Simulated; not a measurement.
# Rh2As2, r2SCAN: a self-consistent calculation at fixed positions

Program: an electronic-structure code (development build), plane waves with its own PAW datasets. The cell is a known structure type with other elements put in, at an estimated volume. It was generated, and needn't be a real material.

## Input

Lengths are in Å, energies in eV and positions fractional. Keys for the starting density, mixing and convergence are left out.

```yaml
crystal:
  lattice:
    - [5.36788802, 2.68394401, 2.68394401]
    - [2.68394401, 5.36788802, 2.68394401]
    - [2.68394401, 2.68394401, 5.36788802]
  atoms:
    - { symbol: Rh, position: [0.0, 0.0, 0.0], spin: 4.0 }
    - { symbol: Rh, position: [0.5, 0.5, 0.5], spin: 4.0 }
    - { symbol: As, position: [0.25, 0.25, 0.25] }
    - { symbol: As, position: [0.75, 0.75, 0.75] }
kpoints:
  mp_grid: { grid: [6, 6, 6], shift: [0.5, 0.5, 0.5] }
magnetization:
  spin_polarized: true
scf:
  occupations: { method: fermi_dirac, width: 0.0372 }
hamiltonian:
  pseudopotentials: { kind: paw }
  xc: r2scan
basis:
  ecutwfc: 500
```

## Result

- Free energy: -22559.2707 eV per cell, -5639.8177 eV per atom (its zero depends on the PAW datasets)
- Energy extrapolated to zero smearing: -22559.2638 eV per cell
- Valence electrons: 64
- k-points at the start of the run: 28
- Spin: collinear, with every site's spin moment under 0.01 μB

Electrons near each atom are the smooth valence density's integral over a sphere (radii in Å: Rh 1.40, As 1.40). The spheres may overlap, only waves up to 11 Å⁻¹ are summed, and the values aren't ionic charges.

| Atom | Electrons |
|---|---|
| Rh 1 | 16.09 |
| Rh 2 | 16.09 |
| As 3 | 13.97 |
| As 4 | 13.97 |

Long-wave Fourier components of the smooth valence density, as the integral over the cell of the density times exp(-iG·r), in electrons:

| h k l | d, Å | Re | Im |
|---|---|---|---|
| 0 1 1 | 3.099 | 1.59 | 0.00 |
| 1 0 1 | 3.099 | 1.59 | 0.00 |
| 1 1 0 | 3.099 | 1.59 | 0.00 |
| 2 2 2 | 3.099 | 1.59 | 0.00 |
| 1 1 2 | 2.684 | 37.7 | 0.00 |
| 1 2 1 | 2.684 | 37.7 | 0.00 |
| 2 1 1 | 2.684 | 37.7 | 0.00 |
| 2 3 3 | 1.898 | 25.9 | 0.00 |
| 3 3 2 | 1.898 | 25.9 | 0.00 |
| 0 1 -1 | 1.898 | 25.9 | 0.00 |
| 1 0 -1 | 1.898 | 25.9 | 0.00 |
| 1 -1 0 | 1.898 | 25.9 | 0.00 |
| 3 2 3 | 1.898 | 25.9 | 0.00 |
| 3 1 2 | 1.619 | -2.20 | 0.00 |

This state isn't known to be the ground state.
